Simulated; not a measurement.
# Co2Al4S8, a composed functional: a self-consistent calculation at fixed positions

Program: an electronic-structure code (development build), plane waves with its own PAW datasets. The cell is a known structure type with other elements put in, at an estimated volume. It was generated, and needn't be a real material.

## Input

Lengths are in Å, energies in eV and positions fractional. Keys for the starting density, mixing and convergence are left out.

```yaml
crystal:
  lattice:
    - [0.0, 4.82465241, 4.82465241]
    - [4.82465241, 0.0, 4.82465241]
    - [4.82465241, 4.82465241, 0.0]
  atoms:
    - { symbol: Co, position: [0.125, 0.125, 0.125] }
    - { symbol: Co, position: [0.875, 0.875, 0.875] }
    - { symbol: Al, position: [0.5, 0.5, 0.5] }
    - { symbol: Al, position: [0.0, 0.5, 0.5] }
    - { symbol: Al, position: [0.5, 0.5, 0.0] }
    - { symbol: Al, position: [0.5, 0.0, 0.5] }
    - { symbol: S, position: [0.2643, 0.2643, 0.2643] }
    - { symbol: S, position: [0.2929, 0.7357, 0.7357] }
    - { symbol: S, position: [0.2643, 0.2643, 0.7071] }
    - { symbol: S, position: [0.7357, 0.2929, 0.7357] }
    - { symbol: S, position: [0.7071, 0.2643, 0.2643] }
    - { symbol: S, position: [0.7357, 0.7357, 0.7357] }
    - { symbol: S, position: [0.2643, 0.7071, 0.2643] }
    - { symbol: S, position: [0.7357, 0.7357, 0.2929] }
kpoints:
  mp_grid: { grid: [3, 3, 3], shift: [0.0, 0.0, 0.0] }
magnetization:
  spin_polarized: false
scf:
  occupations: { method: cold, width: 0.2629 }
  lower_state_search: "off"
hamiltonian:
  pseudopotentials: { kind: paw }
  xc: { exchange: { pbe: 0.16, rpw86: 0.84 }, correlation: pbe }
basis:
  ecutwfc: 420
```

## Result

- Free energy: -19802.3000 eV per cell, -1414.4500 eV per atom (its zero depends on the PAW datasets)
- Energy extrapolated to zero smearing: -19802.3253 eV per cell
- Valence electrons: 94
- k-points at the start of the run: 4
- Spin: not polarised

Electrons near each atom are the smooth valence density's integral over a sphere (radii in Å: Co 1.39, Al 1.40, S 1.32). The spheres may overlap, only waves up to 11 Å⁻¹ are summed, and the values aren't ionic charges.

| Atom | Electrons |
|---|---|
| Co 1 | 16.53 |
| Co 2 | 16.53 |
| Al 3 | 2.92 |
| Al 4 | 2.92 |
| Al 5 | 2.92 |
| Al 6 | 2.92 |
| S 7 | 5.65 |
| S 8 | 5.65 |
| S 9 | 5.65 |
| S 10 | 5.65 |
| S 11 | 5.65 |
| S 12 | 5.65 |
| S 13 | 5.65 |
| S 14 | 5.65 |

Long-wave Fourier components of the smooth valence density, as its integral over the cell times exp(-iG·r), in electrons:

| h k l | d, Å | Re | Im |
|---|---|---|---|
| 0 0 1 | 5.571 | 13.0 | 0.00 |
| 0 1 0 | 5.571 | 13.0 | 0.00 |
| 1 0 0 | 5.571 | 13.0 | 0.00 |
| 1 1 1 | 5.571 | -13.0 | 0.00 |
| 0 1 -1 | 3.412 | 27.5 | 0.00 |
| 1 0 -1 | 3.412 | 27.5 | 0.00 |
| 1 1 2 | 3.412 | -27.5 | 0.00 |
| 1 2 1 | 3.412 | -27.5 | 0.00 |
| 1 -1 0 | 3.412 | 27.5 | 0.00 |
| 2 1 1 | 3.412 | -27.5 | 0.00 |
| 0 1 2 | 2.909 | -17.4 | 0.00 |
| 0 2 1 | 2.909 | -17.4 | 0.00 |
| 1 0 2 | 2.909 | -17.4 | 0.00 |
| 1 1 -1 | 2.909 | 17.4 | 0.00 |

This state isn't known to be the ground state.
